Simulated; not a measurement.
# O4S2Sc4, PBE: a self-consistent calculation at fixed positions

Program: an electronic-structure code (development build), plane waves with its own PAW datasets. The cell is strained, with displaced atoms. It was generated, and needn't be a real material.

## Input

Lengths are in Å, energies in eV and positions fractional. Keys for the starting density, mixing and convergence are left out.

```yaml
crystal:
  lattice:
    - [1.797323, 3.032759, 0.042952]
    - [-1.679777, 2.964894, 0.02406]
    - [0.067199, 0.137616, 12.381647]
  atoms:
    - { symbol: O, position: [0.334934, 0.31248, 0.068347] }
    - { symbol: O, position: [0.68362, 0.671291, 0.567494] }
    - { symbol: O, position: [0.336938, 0.330811, 0.426762] }
    - { symbol: O, position: [0.651405, 0.673094, 0.937162] }
    - { symbol: S, position: [0.01062, 0.984939, 0.253943] }
    - { symbol: S, position: [0.98959, 0.999967, 0.748471] }
    - { symbol: Sc, position: [0.339934, 0.323903, 0.895326] }
    - { symbol: Sc, position: [0.677374, 0.661851, 0.394592] }
    - { symbol: Sc, position: [0.331178, 0.321191, 0.604365] }
    - { symbol: Sc, position: [0.654659, 0.683809, 0.106798] }
kpoints:
  mp_grid: { grid: [6, 6, 2], shift: [0.5, 0.0, 0.0] }
magnetization:
  spin_polarized: false
scf:
  occupations: { method: fermi_dirac }
  lower_state_search: "off"
hamiltonian:
  pseudopotentials: { kind: paw }
  xc: pbe
basis:
  ecutwfc: 420
```

## Result

- Free energy: -12636.9208 eV per cell, -1263.6921 eV per atom (its zero depends on the PAW datasets)
- Energy extrapolated to zero smearing: -12636.9208 eV per cell
- Valence electrons: 80
- k-points at the start of the run: 36
- Spin: not polarised

Electrons near each atom are the smooth valence density's integral over a sphere (radii in Å: O 0.95, S 1.32, Sc 1.40). The spheres may overlap, only waves up to 11 Å⁻¹ are summed, and the values aren't ionic charges.

| Atom | Electrons |
|---|---|
| O 1 | 5.80 |
| O 2 | 5.80 |
| O 3 | 5.79 |
| O 4 | 5.80 |
| S 5 | 5.51 |
| S 6 | 5.50 |
| Sc 7 | 10.02 |
| Sc 8 | 10.11 |
| Sc 9 | 10.04 |
| Sc 10 | 10.12 |

Long-wave Fourier components of the smooth valence density, as the integral over the cell of the density times exp(-iG·r), in electrons:

| h k l | d, Å | Re | Im |
|---|---|---|---|
| 0 0 1 | 12.379 | -0.12 | -0.56 |
| 0 0 2 | 6.189 | 13.8 | 0.12 |
| 0 0 3 | 4.126 | 1.10 | -0.15 |
| 0 0 4 | 3.095 | -19.6 | -0.09 |
| 1 0 0 | 3.058 | -16.9 | 0.11 |
| 1 1 0 | 2.997 | -18.2 | 0.04 |
| 1 0 1 | 2.983 | 4.81 | -0.48 |
| 0 1 0 | 2.957 | -14.3 | -0.08 |
| 1 0 -1 | 2.955 | -8.08 | -0.91 |
| 1 1 1 | 2.927 | -6.28 | -0.40 |
| 1 1 -1 | 2.898 | 7.07 | -0.64 |
| 0 1 1 | 2.877 | 7.89 | 0.36 |
| 0 1 -1 | 2.874 | -6.16 | -0.12 |
| 1 0 2 | 2.764 | -13.3 | 0.17 |

This state isn't known to be the ground state.
